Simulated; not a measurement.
# Na2H4P2, r2SCAN0: a self-consistent calculation at fixed positions

Program: an electronic-structure code (development build), plane waves with its own PAW datasets. The cell is a known structure type with other elements put in, at an estimated volume. It was generated, and needn't be a real material.

## Input

Lengths are in Å, energies in eV and positions fractional. Keys for the starting density, mixing and convergence are left out.

```yaml
crystal:
  lattice:
    - [-2.445045, 2.445045, 3.430469]
    - [2.445045, -2.445045, 3.430469]
    - [2.445045, 2.445045, -3.430469]
  atoms:
    - { symbol: Na, position: [0.5, 0.5, 0.0] }
    - { symbol: Na, position: [0.25, 0.75, 0.5] }
    - { symbol: H, position: [0.375, 0.2489, 0.3739] }
    - { symbol: H, position: [0.7511, 0.125, 0.1261] }
    - { symbol: H, position: [0.875, 0.0011, 0.6261] }
    - { symbol: H, position: [0.9989, 0.625, 0.8739] }
    - { symbol: P, position: [0.0, 0.0, 0.0] }
    - { symbol: P, position: [0.75, 0.25, 0.5] }
kpoints:
  mp_grid: { grid: [3, 3, 3], shift: [0, 0, 0] }
magnetization:
  spin_polarized: false
scf:
  occupations: { method: fermi_dirac }
hamiltonian:
  pseudopotentials: { kind: paw }
  xc: r2scan0
basis:
  ecutwfc: 500
```

## Result

The hybrid ran on the mesh above. Its free energy and density were then corrected to a 5×5×5 mesh, by adding the change that an r2SCAN run showed between the two meshes.

- Free energy: -4554.5275 eV per cell, -569.3159 eV per atom (its zero depends on the PAW datasets)
- Valence electrons: 32
- k-points at the start of the run: 6
- Spin: not polarised

Electrons near each atom are the smooth valence density's integral over a sphere (radii in Å: Na 1.40, H 0.66, P 1.39). The spheres may overlap, only waves up to 11 Å⁻¹ are summed, and the values aren't ionic charges.

| Atom | Electrons |
|---|---|
| Na 1 | 8.34 |
| Na 2 | 8.34 |
| H 3 | 0.71 |
| H 4 | 0.71 |
| H 5 | 0.71 |
| H 6 | 0.71 |
| P 7 | 5.06 |
| P 8 | 5.06 |

Long-wave Fourier components of the smooth valence density, as its integral over the cell times exp(-iG·r), in electrons:

| h k l | d, Å | Re | Im |
|---|---|---|---|
| 0 1 0 | 3.982 | -3.65 | 3.65 |
| 0 1 -1 | 3.982 | -3.65 | -3.65 |
| 1 0 0 | 3.982 | -3.65 | -3.65 |
| 1 0 -1 | 3.982 | -3.65 | 3.65 |
| 1 -1 -1 | 2.445 | 13.1 | 0.00 |
| 1 -1 1 | 2.445 | 13.1 | 0.00 |
| 0 2 -1 | 2.435 | 14.0 | -1.53 |
| 1 1 0 | 2.435 | 14.0 | 1.53 |
| 1 1 -2 | 2.435 | 14.0 | 1.53 |
| 2 0 -1 | 2.435 | 14.0 | -1.53 |
| 0 1 1 | 2.084 | -6.12 | -4.84 |
| 1 -2 0 | 2.084 | -4.84 | 6.12 |
| 2 -1 -1 | 2.084 | -4.84 | -6.12 |
| 1 0 1 | 2.084 | -4.84 | 6.12 |

This state isn't known to be the ground state.
